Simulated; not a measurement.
# Ni4H4Sn4Pb4, r2SCAN: a self-consistent calculation at fixed positions

Program: an electronic-structure code (development build), plane waves with its own PAW datasets. The cell is a known structure type with other elements put in, at an estimated volume. It was generated, and needn't be a real material.

## Input

Lengths are in Å, energies in eV and positions fractional. Keys for the starting density, mixing and convergence are left out.

```yaml
crystal:
  lattice:
    - [7.308905, 0.0, 0.0]
    - [0.0, 8.528739, 0.0]
    - [0.0, 0.0, 4.441084]
  atoms:
    - { symbol: Ni, position: [0.7868, 0.8999, 0.233] }
    - { symbol: Ni, position: [0.2132, 0.1001, 0.733] }
    - { symbol: Ni, position: [0.7132, 0.3999, 0.733] }
    - { symbol: Ni, position: [0.2868, 0.6001, 0.233] }
    - { symbol: H, position: [0.4325, 0.0757, 0.768] }
    - { symbol: H, position: [0.5675, 0.9243, 0.268] }
    - { symbol: H, position: [0.0675, 0.5757, 0.268] }
    - { symbol: H, position: [0.9325, 0.4243, 0.768] }
    - { symbol: Sn, position: [0.6729, 0.5753, 0.259] }
    - { symbol: Sn, position: [0.3271, 0.4247, 0.759] }
    - { symbol: Sn, position: [0.8271, 0.0753, 0.759] }
    - { symbol: Sn, position: [0.1729, 0.9247, 0.259] }
    - { symbol: Pb, position: [0.01, 0.3063, 0.211] }
    - { symbol: Pb, position: [0.99, 0.6937, 0.711] }
    - { symbol: Pb, position: [0.49, 0.8063, 0.711] }
    - { symbol: Pb, position: [0.51, 0.1937, 0.211] }
kpoints:
  mp_grid: { grid: [3, 2, 4], shift: [0.0, 0.5, 0.5] }
magnetization:
  spin_polarized: false
scf:
  occupations: { method: fermi_dirac }
  lower_state_search: "off"
hamiltonian:
  pseudopotentials: { kind: paw }
  xc: r2scan
basis:
  ecutwfc: 500
```

## Result

- Free energy: -95279.5589 eV per cell, -5954.9724 eV per atom (its zero depends on the PAW datasets)
- Energy extrapolated to zero smearing: -95279.4434 eV per cell
- Valence electrons: 188
- k-points at the start of the run: 4
- Spin: not polarised

Electrons near each atom are the smooth valence density's integral over a sphere (radii in Å: Ni 1.38, H 0.66, Sn 1.40, Pb 1.40). The spheres may overlap, only waves up to 11 Å⁻¹ are summed, and the values aren't ionic charges.

| Atom | Electrons |
|---|---|
| Ni 1 | 17.60 |
| Ni 2 | 17.60 |
| Ni 3 | 17.60 |
| Ni 4 | 17.60 |
| H 5 | 0.66 |
| H 6 | 0.66 |
| H 7 | 0.66 |
| H 8 | 0.66 |
| Sn 9 | 12.23 |
| Sn 10 | 12.23 |
| Sn 11 | 12.23 |
| Sn 12 | 12.23 |
| Pb 13 | 11.98 |
| Pb 14 | 11.98 |
| Pb 15 | 11.98 |
| Pb 16 | 11.98 |

Long-wave Fourier components of the smooth valence density, as its integral over the cell times exp(-iG·r), in electrons:

| h k l | d, Å | Re | Im |
|---|---|---|---|
| 1 1 0 | 5.550 | 13.0 | 0.00 |
| 1 -1 0 | 5.550 | 13.0 | 0.00 |
| 0 2 0 | 4.264 | 15.2 | 0.00 |
| 0 1 1 | 3.939 | 20.8 | -5.87 |
| 0 1 -1 | 3.939 | -20.8 | -5.87 |
| 1 2 0 | 3.683 | -27.3 | 0.00 |
| 1 -2 0 | 3.683 | 27.3 | 0.00 |
| 2 0 0 | 3.655 | -37.0 | 0.00 |
| 1 1 1 | 3.467 | 18.7 | 6.57 |
| 1 1 -1 | 3.467 | -18.7 | 6.57 |
| 1 -1 1 | 3.467 | 18.7 | 6.57 |
| 1 -1 -1 | 3.467 | -18.7 | 6.57 |
| 2 1 0 | 3.359 | -4.54 | 0.00 |
| 2 -1 0 | 3.359 | 4.54 | 0.00 |

This state isn't known to be the ground state.
